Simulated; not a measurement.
# Ca2Co2Sb6, PBE: a self-consistent calculation at fixed positions

Program: an electronic-structure code (development build), plane waves with its own PAW datasets. The cell is a known structure type with other elements put in, at an estimated volume. It was generated, and needn't be a real material.

## Input

Lengths are in Å, energies in eV and positions fractional. Keys for the starting density, mixing and convergence are left out.

```yaml
crystal:
  lattice:
    - [3.978579, 0.0, 0.0]
    - [1.989289, -6.267585, 0.0]
    - [0.0, 0.0, -9.259712]
  atoms:
    - { symbol: Ca, position: [0.25028, 0.49944, 0.013] }
    - { symbol: Ca, position: [0.74972, 0.50056, 0.513] }
    - { symbol: Co, position: [0.0002, 0.9996, 0.761], spin: 3.0 }
    - { symbol: Co, position: [0.9998, 0.0004, 0.261], spin: 3.0 }
    - { symbol: Sb, position: [0.92547, 0.14906, 0.00793] }
    - { symbol: Sb, position: [0.07453, 0.85094, 0.50793] }
    - { symbol: Sb, position: [0.62873, 0.74254, 0.80835] }
    - { symbol: Sb, position: [0.37127, 0.25746, 0.30835] }
    - { symbol: Sb, position: [0.62505, 0.7499, 0.20729] }
    - { symbol: Sb, position: [0.37495, 0.2501, 0.70729] }
kpoints:
  mp_grid: { grid: [5, 3, 2], shift: [0.0, 0.5, 0.0] }
magnetization:
  spin_polarized: true
scf:
  occupations: { method: fermi_dirac }
hamiltonian:
  pseudopotentials: { kind: paw }
  xc: pbe
basis:
  ecutwfc: 420
```

## Result

- Free energy: -52794.9152 eV per cell, -5279.4915 eV per atom (its zero depends on the PAW datasets)
- Energy extrapolated to zero smearing: -52794.7966 eV per cell
- Valence electrons: 144
- k-points at the start of the run: 16
- Spin: collinear, with every site's spin moment under 0.01 μB

Electrons near each atom are the smooth valence density's integral over a sphere (radii in Å: Ca 1.40, Co 1.39, Sb 1.40). The spheres may overlap, only waves up to 11 Å⁻¹ are summed, and the values aren't ionic charges.

| Atom | Electrons |
|---|---|
| Ca 1 | 8.61 |
| Ca 2 | 8.61 |
| Co 3 | 16.94 |
| Co 4 | 16.94 |
| Sb 5 | 13.20 |
| Sb 6 | 13.20 |
| Sb 7 | 13.13 |
| Sb 8 | 13.13 |
| Sb 9 | 13.13 |
| Sb 10 | 13.13 |

Long-wave Fourier components of the smooth valence density, as its integral over the cell times exp(-iG·r), in electrons:

| h k l | d, Å | Re | Im |
|---|---|---|---|
| 0 1 0 | 6.268 | 28.8 | 0.00 |
| 0 1 1 | 5.190 | -0.30 | -4.51 |
| 0 1 -1 | 5.190 | 0.30 | -4.51 |
| 0 0 2 | 4.630 | -28.9 | 3.03 |
| 1 0 0 | 3.792 | 17.5 | 0.00 |
| 1 1 0 | 3.792 | 17.4 | 0.00 |
| 0 1 2 | 3.724 | -27.6 | 4.14 |
| 0 1 -2 | 3.724 | -27.6 | -4.14 |
| 1 0 1 | 3.509 | -0.42 | 5.43 |
| 1 0 -1 | 3.509 | 0.42 | 5.43 |
| 1 1 1 | 3.509 | 0.42 | -5.42 |
| 1 1 -1 | 3.509 | -0.42 | -5.42 |
| 0 2 0 | 3.134 | -4.67 | 0.00 |
| 0 2 1 | 2.968 | 0.58 | -17.1 |

This state isn't known to be the ground state.
